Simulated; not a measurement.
# Ge8Lu4Pt4, r2SCAN: a self-consistent calculation at fixed positions

Program: an electronic-structure code (development build), plane waves with its own PAW datasets. The cell is a known structure type with other elements put in, then strained and with its atoms displaced. It was generated, and needn't be a real material.

## Input

Lengths are in Å, energies in eV and positions fractional. Keys for the starting density, mixing and convergence are left out.

```yaml
crystal:
  lattice:
    - [0.08617, 0.051113, 8.744714]
    - [4.259881, -0.040693, 0.042646]
    - [2.009895, 8.109436, -4.303193]
  atoms:
    - { symbol: Ge, position: [0.649103, 0.132764, 0.60637] }
    - { symbol: Ge, position: [0.060086, 0.782801, 0.425619] }
    - { symbol: Ge, position: [0.373039, 0.815151, 0.396831] }
    - { symbol: Ge, position: [0.976596, 0.214293, 0.604734] }
    - { symbol: Ge, position: [0.063281, 0.373793, 0.146286] }
    - { symbol: Ge, position: [0.95228, 0.608135, 0.843153] }
    - { symbol: Lu, position: [0.715729, 0.766002, 0.416592] }
    - { symbol: Lu, position: [0.296345, 0.245349, 0.607728] }
    - { symbol: Lu, position: [0.254472, 0.969646, 0.004124] }
    - { symbol: Lu, position: [0.780301, 0.997505, 0.989243] }
    - { symbol: Pt, position: [0.361312, 0.367268, 0.235659] }
    - { symbol: Pt, position: [0.072011, 0.628331, 0.69632] }
    - { symbol: Pt, position: [0.616091, 0.659938, 0.719056] }
    - { symbol: Pt, position: [0.892501, 0.362538, 0.300557] }
    - { symbol: Ge, position: [0.591389, 0.392019, 0.139442] }
    - { symbol: Ge, position: [0.410279, 0.570929, 0.838778] }
kpoints:
  mp_grid: { grid: [3, 4, 3], shift: [0.0, 0.5, 0.5] }
magnetization:
  spin_polarized: false
scf:
  occupations: { method: fermi_dirac }
  lower_state_search: "off"
hamiltonian:
  pseudopotentials: { kind: paw }
  xc: r2scan
basis:
  ecutwfc: 500
```

## Result

- Free energy: -143553.6648 eV per cell, -8972.1041 eV per atom (its zero depends on the PAW datasets)
- Energy extrapolated to zero smearing: -143553.5749 eV per cell
- Valence electrons: 284
- k-points at the start of the run: 18
- Spin: not polarised

Electrons near each atom are the smooth valence density's integral over a sphere (radii in Å: Ge 1.40, Lu 1.40, Pt 1.40). The spheres may overlap, only waves up to 11 Å⁻¹ are summed, and the values aren't ionic charges.

| Atom | Electrons |
|---|---|
| Ge 1 | 13.39 |
| Ge 2 | 13.30 |
| Ge 3 | 13.01 |
| Ge 4 | 13.73 |
| Ge 5 | 13.23 |
| Ge 6 | 13.73 |
| Lu 7 | 22.90 |
| Lu 8 | 23.00 |
| Lu 9 | 22.78 |
| Lu 10 | 22.73 |
| Pt 11 | 17.29 |
| Pt 12 | 17.92 |
| Pt 13 | 17.36 |
| Pt 14 | 17.33 |
| Ge 15 | 13.24 |
| Ge 16 | 13.23 |

Long-wave Fourier components of the smooth valence density, as its integral over the cell times exp(-iG·r), in electrons:

| h k l | d, Å | Re | Im |
|---|---|---|---|
| 0 0 1 | 8.154 | -16.6 | 7.42 |
| 1 0 0 | 7.744 | 7.57 | -1.31 |
| 1 0 -1 | 7.667 | -5.70 | -6.91 |
| 1 0 1 | 4.641 | 4.15 | -2.76 |
| 1 0 -2 | 4.592 | 26.1 | 0.23 |
| 2 0 -1 | 4.372 | -30.2 | 1.76 |
| 0 1 0 | 4.140 | -11.7 | 3.75 |
| 0 1 1 | 4.101 | -7.17 | -5.20 |
| 0 0 2 | 4.077 | 7.04 | -12.0 |
| 2 0 0 | 3.872 | -20.3 | 7.82 |
| 1 1 0 | 3.859 | -22.1 | 4.04 |
| 2 0 -2 | 3.834 | -15.4 | 1.95 |
| 1 -1 -1 | 3.799 | -5.13 | -7.85 |
| 1 1 -1 | 3.505 | 39.3 | 8.50 |

This state isn't known to be the ground state.
